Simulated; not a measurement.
# GeMn3, a composed functional: a self-consistent calculation at fixed positions

Program: an electronic-structure code (development build), plane waves with its own PAW datasets. The cell is a known structure type with other elements put in, at an estimated volume. It was generated, and needn't be a real material.

## Input

Lengths are in Å, energies in eV and positions fractional. Keys for the starting density, mixing and convergence are left out.

```yaml
crystal:
  lattice:
    - [4.11464714, 0.0, 0.0]
    - [0.0, 4.11464714, 0.0]
    - [0.0, 0.0, 4.11464714]
  atoms:
    - { symbol: Ge, position: [0.0, 0.0, 0.0] }
    - { symbol: Mn, position: [0.0, 0.5, 0.5], spin: 4.5 }
    - { symbol: Mn, position: [0.5, 0.0, 0.5], spin: 4.5 }
    - { symbol: Mn, position: [0.5, 0.5, 0.0], spin: 4.5 }
kpoints:
  mp_grid: { grid: [5, 5, 5], shift: [0, 0, 0] }
magnetization:
  spin_polarized: true
scf:
  occupations: { method: cold, width: 0.1177 }
hamiltonian:
  pseudopotentials: { kind: paw }
  xc:
    exchange: pbe
    correlation: pbe
    exx: [{ coeff: 0.304, omega: 1.172 }, { coeff: 0.065 }]
basis:
  ecutwfc: 420
```

## Result

- Free energy: -15990.0977 eV per cell, -3997.5244 eV per atom (its zero depends on the PAW datasets)
- Energy extrapolated to zero smearing: -15990.0994 eV per cell
- Valence electrons: 59
- k-points at the start of the run: 10
- Spin: collinear
- Total spin moment of the cell: about 4.0 μB

Electrons near each atom are the smooth valence density's integral over a sphere (radii in Å: Ge 1.40, Mn 1.40). The spheres may overlap, only waves up to 11 Å⁻¹ are summed, and the values aren't ionic charges. The spin moments are the program's own, from other spheres that don't overlap.

| Atom | Electrons | Spin moment, μB |
|---|---|---|
| Ge 1 | 12.89 | -0.07 |
| Mn 2 | 14.00 | -4.38 |
| Mn 3 | 14.00 | 4.26 |
| Mn 4 | 14.00 | 4.26 |

Long-wave Fourier components of the smooth valence density, as the integral over the cell of the density times exp(-iG·r), in electrons:

| h k l | d, Å | Re | Im |
|---|---|---|---|
| 0 0 1 | 4.115 | -0.81 | 0.00 |
| 0 1 0 | 4.115 | -0.81 | 0.00 |
| 1 0 0 | 4.115 | -0.79 | 0.00 |
| 0 1 1 | 2.909 | -0.61 | 0.00 |
| 0 1 -1 | 2.909 | -0.61 | 0.00 |
| 1 0 1 | 2.909 | -0.57 | 0.00 |
| 1 0 -1 | 2.909 | -0.57 | 0.00 |
| 1 1 0 | 2.909 | -0.57 | 0.00 |
| 1 -1 0 | 2.909 | -0.57 | 0.00 |
| 1 1 1 | 2.376 | 34.5 | 0.00 |
| 1 1 -1 | 2.376 | 34.5 | 0.00 |
| 1 -1 1 | 2.376 | 34.5 | 0.00 |
| 1 -1 -1 | 2.376 | 34.5 | 0.00 |
| 0 0 2 | 2.057 | 30.6 | 0.00 |

This state isn't known to be the ground state.
